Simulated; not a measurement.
# I4GaRe, a composed functional: a self-consistent calculation at fixed positions

Program: an electronic-structure code (development build), plane waves with its own PAW datasets. The cell is a known structure type with other elements put in, at an estimated volume. It was generated, and needn't be a real material.

## Input

Lengths are in Å, energies in eV and positions fractional. Keys for the starting density, mixing and convergence are left out.

```yaml
crystal:
  lattice:
    - [0.0, 6.125979, 0.0]
    - [6.125979, 0.0, 0.0]
    - [3.062989, 3.062989, -5.751672]
  atoms:
    - { symbol: I, position: [0.63705, 0.62495, 0.24778] }
    - { symbol: I, position: [0.37505, 0.88483, 0.75222] }
    - { symbol: I, position: [0.11517, 0.12727, 0.24778] }
    - { symbol: I, position: [0.87273, 0.36295, 0.75222] }
    - { symbol: Ga, position: [0.75, 0.25, 0.5] }
    - { symbol: Re, position: [0.5, 0.5, 0.0] }
kpoints:
  mp_grid: { grid: [4, 4, 3], shift: [0.5, 0.5, 0.0] }
magnetization:
  spin_polarized: false
scf:
  occupations: { method: cold, width: 0.1166 }
  lower_state_search: "off"
hamiltonian:
  pseudopotentials: { kind: paw }
  xc: { exchange: r2scan, correlation: pbesol }
basis:
  ecutwfc: 500
```

## Result

- Free energy: -44837.3280 eV per cell, -7472.8880 eV per atom (its zero depends on the PAW datasets)
- Energy extrapolated to zero smearing: -44837.3313 eV per cell
- Valence electrons: 96
- k-points at the start of the run: 24
- Spin: not polarised

Electrons near each atom are the smooth valence density's integral over a sphere (radii in Å: I 1.40, Ga 1.40, Re 1.40). The spheres may overlap, only waves up to 11 Å⁻¹ are summed, and the values aren't ionic charges.

| Atom | Electrons |
|---|---|
| I 1 | 15.17 |
| I 2 | 15.17 |
| I 3 | 15.17 |
| I 4 | 15.17 |
| Ga 5 | 12.15 |
| Re 6 | 13.56 |

Long-wave Fourier components of the smooth valence density, as its integral over the cell times exp(-iG·r), in electrons:

| h k l | d, Å | Re | Im |
|---|---|---|---|
| 0 0 1 | 5.752 | 1.91 | -0.01 |
| 0 1 1 | 5.407 | -11.0 | 12.8 |
| 1 0 1 | 5.407 | -11.0 | -12.7 |
| 0 1 0 | 5.407 | -11.0 | -12.8 |
| 1 0 0 | 5.407 | -11.0 | 12.7 |
| 1 1 1 | 4.332 | 0.47 | 0.00 |
| 1 -1 0 | 4.332 | 0.45 | 0.00 |
| 1 1 2 | 3.460 | 19.2 | 45.0 |
| 1 1 0 | 3.460 | 19.2 | -45.0 |
| 1 -1 1 | 3.460 | 19.2 | -45.0 |
| 1 -1 -1 | 3.460 | 19.2 | 45.0 |
| 0 1 2 | 3.250 | -9.76 | -8.11 |
| 1 0 2 | 3.250 | -9.76 | 8.12 |
| 0 1 -1 | 3.250 | -9.76 | 8.11 |

This state isn't known to be the ground state.
